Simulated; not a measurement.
# Os10O20, PBEsol: a self-consistent calculation at fixed positions

Program: an electronic-structure code (development build), plane waves with its own PAW datasets. The cell is a slab in vacuum. It was generated, and needn't be a real material.

## Input

Lengths are in Å, energies in eV and positions fractional. Keys for the starting density, mixing and convergence are left out.

```yaml
crystal:
  lattice:
    - [4.307028, 0.0, 0.0]
    - [-0.018481, -3.115923, 0.0]
    - [0.0, 0.0, 38.71435453]
  atoms:
    - { symbol: Os, position: [0.980098, 0.071504, 0.31573438] }
    - { symbol: Os, position: [0.936878, 0.057183, 0.42720316] }
    - { symbol: Os, position: [0.924516, 0.089353, 0.54405614] }
    - { symbol: Os, position: [0.900604, 0.103344, 0.66151598] }
    - { symbol: Os, position: [0.892449, 0.159511, 0.7804432] }
    - { symbol: Os, position: [0.47598, 0.514039, 0.25117854] }
    - { symbol: Os, position: [0.460662, 0.51852, 0.37115741] }
    - { symbol: Os, position: [0.44828, 0.540094, 0.4882711] }
    - { symbol: Os, position: [0.437512, 0.591775, 0.60766337] }
    - { symbol: Os, position: [0.408493, 0.649066, 0.71875166] }
    - { symbol: O, position: [0.321283, 0.973244, 0.23239152] }
    - { symbol: O, position: [0.309958, 0.042305, 0.34583501] }
    - { symbol: O, position: [0.271599, 0.083246, 0.46487232] }
    - { symbol: O, position: [0.254876, 0.101952, 0.57951983] }
    - { symbol: O, position: [0.201362, 0.121192, 0.69821717] }
    - { symbol: O, position: [0.173479, 0.570614, 0.29049124] }
    - { symbol: O, position: [0.158134, 0.553482, 0.40822589] }
    - { symbol: O, position: [0.142723, 0.551656, 0.52134877] }
    - { symbol: O, position: [0.113042, 0.575707, 0.6395053] }
    - { symbol: O, position: [0.11576, 0.603331, 0.76097621] }
    - { symbol: O, position: [0.706803, 0.97497, 0.27976688] }
    - { symbol: O, position: [0.626867, 0.075323, 0.38932172] }
    - { symbol: O, position: [0.597653, 0.103726, 0.51251455] }
    - { symbol: O, position: [0.600142, 0.088266, 0.62642749] }
    - { symbol: O, position: [0.58983, 0.10674, 0.74509576] }
    - { symbol: O, position: [0.812626, 0.495254, 0.21955681] }
    - { symbol: O, position: [0.772079, 0.486509, 0.33417437] }
    - { symbol: O, position: [0.739059, 0.550023, 0.45628737] }
    - { symbol: O, position: [0.752923, 0.616769, 0.56686304] }
    - { symbol: O, position: [0.722472, 0.587655, 0.68433345] }
kpoints:
  mp_grid: { grid: [4, 6, 1], shift: [0.0, 0.0, 0.0] }
magnetization:
  spin_polarized: false
scf:
  occupations: { method: cold, width: 0.0419 }
  lower_state_search: "off"
hamiltonian:
  pseudopotentials: { kind: paw }
  xc: pbesol
efield:
  axis: 3
  dipole_correction: true
  amplitude: -0.016
basis:
  ecutwfc: 420
```

## Result

- Free energy: -123692.3665 eV per cell, -4123.0789 eV per atom (its zero depends on the PAW datasets)
- Energy extrapolated to zero smearing: -123692.3662 eV per cell
- Valence electrons: 280
- k-points at the start of the run: 14
- Spin: not polarised

Electrons near each atom are the smooth valence density's integral over a sphere (radii in Å: Os 1.40, O 0.95). The spheres may overlap, only waves up to 11 Å⁻¹ are summed, and the values aren't ionic charges.

| Atom | Electrons |
|---|---|
| Os 1 | 16.26 |
| Os 2 | 15.32 |
| Os 3 | 15.83 |
| Os 4 | 15.91 |
| Os 5 | 15.06 |
| Os 6 | 15.68 |
| Os 7 | 16.33 |
| Os 8 | 16.61 |
| Os 9 | 15.88 |
| Os 10 | 15.60 |
| O 11 | 5.79 |
| O 12 | 5.94 |
| O 13 | 5.82 |
| O 14 | 5.74 |
| O 15 | 5.85 |
| O 16 | 5.76 |
| O 17 | 5.81 |
| O 18 | 5.88 |
| O 19 | 5.85 |
| O 20 | 5.72 |
| O 21 | 5.76 |
| O 22 | 6.01 |
| O 23 | 5.98 |
| O 24 | 6.00 |
| O 25 | 5.78 |
| O 26 | 5.44 |
| O 27 | 5.94 |
| O 28 | 5.86 |
| O 29 | 5.80 |
| O 30 | 5.86 |

Long-wave Fourier components of the smooth valence density, as its integral over the cell times exp(-iG·r), in electrons:

| h k l | d, Å | Re | Im |
|---|---|---|---|
| 0 0 1 | 38.714 | -147 | 3.79 |
| 0 0 2 | 19.357 | -37.5 | 2.31 |
| 0 0 3 | 12.905 | 35.1 | -2.58 |
| 0 0 4 | 9.679 | 29.8 | -3.77 |
| 0 0 5 | 7.743 | -7.14 | 1.03 |
| 0 0 6 | 6.452 | -16.4 | 2.51 |
| 0 0 7 | 5.531 | -14.1 | 3.28 |
| 0 0 8 | 4.839 | 15.8 | -4.12 |
| 1 0 0 | 4.307 | -6.35 | 4.78 |
| 0 0 9 | 4.302 | 13.6 | -0.93 |
| 1 0 1 | 4.280 | 2.08 | 10.2 |
| 1 0 -1 | 4.280 | 8.51 | -9.84 |
| 1 0 2 | 4.204 | -0.59 | 4.24 |
| 1 0 -2 | 4.204 | 1.05 | -7.90 |

This state isn't known to be the ground state.
